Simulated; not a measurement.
# Se4CrGa2, PBE: a self-consistent calculation at fixed positions

Program: an electronic-structure code (development build), plane waves with its own PAW datasets. The cell is a known structure type with other elements put in, at an estimated volume. It was generated, and needn't be a real material.

## Input

Lengths are in Å, energies in eV and positions fractional. Keys for the starting density, mixing and convergence are left out.

```yaml
crystal:
  lattice:
    - [0.0, 3.524374, 0.0]
    - [4.02375, -1.762187, 5.563206]
    - [3.078659, 0.0, -5.563206]
  atoms:
    - { symbol: Se, position: [0.6353, 0.2706, 0.9746] }
    - { symbol: Se, position: [0.3647, 0.7294, 0.0254] }
    - { symbol: Cr, position: [0.0, 0.0, 0.0] }
    - { symbol: Se, position: [0.899, 0.798, 0.554] }
    - { symbol: Se, position: [0.101, 0.202, 0.446] }
    - { symbol: Ga, position: [0.2575, 0.515, 0.32] }
    - { symbol: Ga, position: [0.7425, 0.485, 0.68] }
kpoints:
  mp_grid: { grid: [5, 3, 3], shift: [0.5, 0.0, 0.0] }
magnetization:
  spin_polarized: false
scf:
  occupations: { method: cold, width: 0.1326 }
  lower_state_search: "off"
hamiltonian:
  pseudopotentials: { kind: paw }
  xc: pbe
basis:
  ecutwfc: 420
```

## Result

- Free energy: -32820.9397 eV per cell, -4688.7057 eV per atom (its zero depends on the PAW datasets)
- Energy extrapolated to zero smearing: -32820.9348 eV per cell
- Valence electrons: 104
- k-points at the start of the run: 23
- Spin: not polarised

Electrons near each atom are the smooth valence density's integral over a sphere (radii in Å: Se 1.40, Cr 1.40, Ga 1.40). The spheres may overlap, only waves up to 11 Å⁻¹ are summed, and the values aren't ionic charges.

| Atom | Electrons |
|---|---|
| Se 1 | 14.98 |
| Se 2 | 14.98 |
| Cr 3 | 13.22 |
| Se 4 | 15.06 |
| Se 5 | 15.06 |
| Ga 6 | 11.95 |
| Ga 7 | 11.95 |

Long-wave Fourier components of the smooth valence density, as its integral over the cell times exp(-iG·r), in electrons:

| h k l | d, Å | Re | Im |
|---|---|---|---|
| 0 1 0 | 6.214 | -5.84 | 0.00 |
| 0 0 1 | 5.755 | 3.82 | 0.00 |
| 0 1 -1 | 5.563 | 12.9 | 0.00 |
| 0 1 1 | 3.538 | 6.70 | 0.00 |
| 0 2 -1 | 3.406 | 6.51 | 0.00 |
| 1 0 0 | 3.391 | 12.5 | 0.00 |
| 1 -1 0 | 3.391 | 12.5 | 0.00 |
| 0 1 -2 | 3.176 | 4.73 | 0.00 |
| 0 2 0 | 3.107 | -12.3 | 0.00 |
| 1 0 -1 | 3.082 | 2.24 | 0.00 |
| 1 -1 1 | 3.082 | 2.24 | 0.00 |
| 0 0 2 | 2.877 | 34.3 | 0.00 |
| 1 0 1 | 2.784 | -42.0 | 0.00 |
| 1 -1 -1 | 2.784 | -42.0 | 0.00 |

This state isn't known to be the ground state.
